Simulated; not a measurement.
# TmHo, r2SCAN: a self-consistent calculation at fixed positions

Program: an electronic-structure code (development build), plane waves with its own PAW datasets. The cell is a known structure type with other elements put in, at an estimated volume. It was generated, and needn't be a real material.

## Input

Lengths are in Å, energies in eV and positions fractional. Keys for the starting density, mixing and convergence are left out.

```yaml
crystal:
  lattice:
    - [0.0, 2.957963, 2.957963]
    - [2.957963, 0.0, 2.957963]
    - [2.957963, 2.957963, 0.0]
  atoms:
    - { symbol: Tm, position: [0.0, 0.0, 0.0] }
    - { symbol: Ho, position: [0.5, 0.5, 0.5] }
kpoints:
  mp_grid: { grid: [5, 5, 5], shift: [0.0, 0.0, 0.0] }
magnetization:
  spin_polarized: false
scf:
  occupations: { method: gaussian, width: 0.0316 }
  lower_state_search: standard
hamiltonian:
  pseudopotentials: { kind: paw }
  xc: r2scan
basis:
  ecutwfc: 500
```

## Result

- Free energy: -24248.2813 eV per cell, -12124.1407 eV per atom (its zero depends on the PAW datasets)
- Energy extrapolated to zero smearing: -24248.2744 eV per cell
- Valence electrons: 44
- k-points at the start of the run: 63 (the crystal's symmetry wasn't imposed)
- Spin: not polarised

Electrons near each atom are the smooth valence density's integral over a sphere (radii in Å: Tm 1.40, Ho 1.40). The spheres may overlap, only waves up to 11 Å⁻¹ are summed, and the values aren't ionic charges.

| Atom | Electrons |
|---|---|
| Tm 1 | 21.16 |
| Ho 2 | 19.10 |

Long-wave Fourier components of the smooth valence density, as its integral over the cell times exp(-iG·r), in electrons:

| h k l | d, Å | Re | Im |
|---|---|---|---|
| 0 0 1 | 3.416 | 2.21 | 0.00 |
| 0 1 0 | 3.416 | 2.21 | 0.00 |
| 1 0 0 | 3.416 | 2.21 | 0.00 |
| 1 1 1 | 3.416 | 2.21 | 0.00 |
| 0 1 1 | 2.958 | 28.9 | 0.00 |
| 1 0 1 | 2.958 | 28.9 | 0.00 |
| 1 1 0 | 2.958 | 28.9 | 0.00 |
| 0 1 -1 | 2.092 | 22.2 | 0.00 |
| 1 0 -1 | 2.092 | 22.2 | 0.00 |
| 1 1 2 | 2.092 | 22.2 | 0.00 |
| 1 -1 0 | 2.092 | 22.2 | 0.00 |
| 1 2 1 | 2.092 | 22.2 | 0.00 |
| 2 1 1 | 2.092 | 22.2 | 0.00 |
| 0 1 2 | 1.784 | 2.24 | 0.00 |

This state isn't known to be the ground state.
